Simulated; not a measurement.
# Ni, PBE: a self-consistent calculation at fixed positions

Program: an electronic-structure code (development build), plane waves with its own PAW datasets. The cell is a known structure type with other elements put in, then strained and with its atoms displaced. It was generated, and needn't be a real material.

## Input

Lengths are in Å, energies in eV and positions fractional. Keys for the starting density, mixing and convergence are left out.

```yaml
crystal:
  lattice:
    - [-0.058064, 1.693232, 1.766496]
    - [1.726923, -0.077351, 1.785783]
    - [1.700518, 1.686114, -0.050946]
  atoms:
    - { symbol: Ni, position: [0.037972, 0.985523, 0.11064] }
kpoints:
  mp_grid: { grid: [9, 8, 9], shift: [0.0, 0.0, 0.0] }
magnetization:
  spin_polarized: false
scf:
  occupations: { method: fermi_dirac }
  lower_state_search: "off"
hamiltonian:
  pseudopotentials: { kind: paw }
  xc: pbe
basis:
  ecutwfc: 420
```

## Result

- Free energy: -5839.6940 eV per cell, -5839.6940 eV per atom (its zero depends on the PAW datasets)
- Energy extrapolated to zero smearing: -5839.6499 eV per cell
- Valence electrons: 18
- k-points at the start of the run: 325
- Spin: not polarised

Electrons near each atom are the smooth valence density's integral over a sphere (radii in Å: Ni 1.38). The spheres may overlap, only waves up to 11 Å⁻¹ are summed, and the values aren't ionic charges.

| Atom | Electrons |
|---|---|
| Ni 1 | 18.00 |

Long-wave Fourier components of the smooth valence density, as its integral over the cell times exp(-iG·r), in electrons:

| h k l | d, Å | Re | Im |
|---|---|---|---|
| 0 1 0 | 2.076 | 10.7 | 0.98 |
| 1 0 0 | 2.046 | 10.3 | -2.51 |
| 0 0 1 | 2.032 | 8.12 | -6.77 |
| 1 1 1 | 1.956 | 6.81 | -7.64 |
| 1 1 0 | 1.800 | 9.41 | -1.40 |
| 0 1 1 | 1.741 | 7.58 | -5.23 |
| 1 0 1 | 1.726 | 5.43 | -7.34 |
| 0 1 -1 | 1.272 | 4.38 | 4.39 |
| 1 0 -1 | 1.264 | 5.51 | 2.71 |
| 1 -1 0 | 1.257 | 5.75 | -1.97 |
| 1 2 1 | 1.240 | 4.34 | -4.06 |
| 2 1 1 | 1.221 | 2.73 | -5.12 |
| 1 1 2 | 1.197 | 0.18 | -5.59 |
| 1 1 -1 | 1.091 | 4.00 | 2.44 |

This state isn't known to be the ground state.
